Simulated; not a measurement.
# Au2InLu, a composed functional: a self-consistent calculation at fixed positions

Program: an electronic-structure code (development build), plane waves with its own PAW datasets. The cell is strained, with displaced atoms. It was generated, and needn't be a real material.

## Input

Lengths are in Å, energies in eV and positions fractional. Keys for the starting density, mixing and convergence are left out.

```yaml
crystal:
  lattice:
    - [-0.029461, 3.577361, 3.448901]
    - [3.540278, 0.103875, 3.315566]
    - [3.540288, 3.444035, 0.103865]
  atoms:
    - { symbol: Au, position: [0.224814, 0.279333, 0.192676] }
    - { symbol: Au, position: [0.765998, 0.775185, 0.711449] }
    - { symbol: In, position: [0.967099, 0.018225, 0.997265] }
    - { symbol: Lu, position: [0.536, 0.428069, 0.520392] }
kpoints:
  mp_grid: { grid: [3, 3, 3], shift: [0, 0, 0] }
magnetization:
  spin_polarized: false
scf:
  occupations: { method: gaussian, width: 0.2073 }
hamiltonian:
  pseudopotentials: { kind: paw }
  xc: { preset: r2scan0, exx: 0.332 }
basis:
  ecutwfc: 500
```

## Result

The hybrid ran on the mesh above. Its free energy and density were then corrected to a 5×5×5 mesh, by adding the change that an r2SCAN run showed between the two meshes.

- Free energy: -46670.3341 eV per cell, -11667.5835 eV per atom (its zero depends on the PAW datasets)
- Valence electrons: 76
- k-points at the start of the run: 14
- Spin: not polarised

Electrons near each atom are the smooth valence density's integral over a sphere (radii in Å: Au 1.40, In 1.40, Lu 1.40). The spheres may overlap, only waves up to 11 Å⁻¹ are summed, and the values aren't ionic charges.

| Atom | Electrons |
|---|---|
| Au 1 | 18.00 |
| Au 2 | 18.04 |
| In 3 | 11.50 |
| Lu 4 | 22.95 |

Long-wave Fourier components of the smooth valence density, as its integral over the cell times exp(-iG·r), in electrons:

| h k l | d, Å | Re | Im |
|---|---|---|---|
| 1 0 0 | 4.093 | -6.41 | 6.53 |
| 1 1 1 | 4.048 | -15.4 | -1.70 |
| 0 0 1 | 3.881 | -8.54 | 3.17 |
| 0 1 0 | 3.880 | -8.74 | -9.52 |
| 0 1 1 | 3.555 | -0.19 | 1.69 |
| 1 0 1 | 3.452 | 1.14 | -13.0 |
| 1 1 0 | 3.324 | 0.66 | 8.47 |
| 1 -1 0 | 2.486 | 36.4 | -3.65 |
| 2 1 1 | 2.483 | 39.0 | 3.44 |
| 1 1 2 | 2.467 | 37.8 | 8.60 |
| 1 0 -1 | 2.438 | 39.0 | -5.39 |
| 1 2 1 | 2.418 | 37.1 | 7.45 |
| 0 1 -1 | 2.315 | 33.3 | -0.93 |
| 1 -1 -1 | 2.149 | -7.73 | 8.77 |

This state isn't known to be the ground state.
